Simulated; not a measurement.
# Re2Hf2O2, HSE06: a self-consistent calculation at fixed positions

Program: an electronic-structure code (development build), plane waves with its own PAW datasets. The cell is a known structure type with other elements put in, at an estimated volume. It was generated, and needn't be a real material.

## Input

Lengths are in Å, energies in eV and positions fractional. Keys for the starting density, mixing and convergence are left out.

```yaml
crystal:
  lattice:
    - [3.439499, 0.0, 0.0]
    - [0.0, 3.439499, 0.0]
    - [0.0, 0.0, 6.602595]
  atoms:
    - { symbol: Re, position: [0.0, 0.5, 0.1789], spin: 2.0 }
    - { symbol: Re, position: [0.5, 0.0, 0.8211], spin: 2.0 }
    - { symbol: Hf, position: [0.0, 0.5, 0.6183] }
    - { symbol: Hf, position: [0.5, 0.0, 0.3817] }
    - { symbol: O, position: [0.0, 0.0, 0.0] }
    - { symbol: O, position: [0.5, 0.5, 0.0] }
kpoints:
  mp_grid: { grid: [3, 3, 2], shift: [0, 0, 0] }
magnetization:
  spin_polarized: true
scf:
  occupations: { method: fermi_dirac }
hamiltonian:
  pseudopotentials: { kind: paw }
  xc: hse06
basis:
  ecutwfc: 420
```

## Result

The hybrid ran on the mesh above. Its free energy and density were then corrected to a 5×5×3 mesh, by adding the change that a PBE run showed between the two meshes.

- Free energy: -54311.4699 eV per cell, -9051.9116 eV per atom (its zero depends on the PAW datasets)
- Valence electrons: 94
- k-points at the start of the run: 6
- Spin: collinear
- Total spin moment of the cell: about 0.0 μB

Electrons near each atom are the smooth valence density's integral over a sphere (radii in Å: Re 1.40, Hf 1.40, O 0.95). The spheres may overlap, only waves up to 11 Å⁻¹ are summed, and the values aren't ionic charges. The spin moments are the program's own, from other spheres that don't overlap.

| Atom | Electrons | Spin moment, μB |
|---|---|---|
| Re 1 | 14.03 | 0.09 |
| Re 2 | 14.03 | 0.09 |
| Hf 3 | 24.38 | -0.10 |
| Hf 4 | 24.38 | -0.10 |
| O 5 | 5.85 | 0.01 |
| O 6 | 5.85 | 0.01 |

Long-wave Fourier components of the smooth valence density, as its integral over the cell times exp(-iG·r), in electrons:

| h k l | d, Å | Re | Im |
|---|---|---|---|
| 0 0 1 | 6.603 | -12.4 | 0.00 |
| 0 0 2 | 3.301 | 0.81 | 0.00 |
| 0 1 1 | 3.050 | 0.00 | -8.63 |
| 0 1 -1 | 3.050 | 0.00 | 8.63 |
| 1 0 1 | 3.050 | 0.00 | 8.63 |
| 1 0 -1 | 3.050 | 0.00 | -8.63 |
| 1 1 0 | 2.432 | -34.6 | 0.00 |
| 1 -1 0 | 2.432 | -34.6 | 0.00 |
| 0 1 2 | 2.382 | 0.00 | 38.4 |
| 0 1 -2 | 2.382 | 0.00 | -38.4 |
| 1 0 2 | 2.382 | 0.00 | -38.4 |
| 1 0 -2 | 2.382 | 0.00 | 38.4 |
| 1 1 1 | 2.282 | 22.8 | 0.00 |
| 1 1 -1 | 2.282 | 22.8 | 0.00 |

This state isn't known to be the ground state.
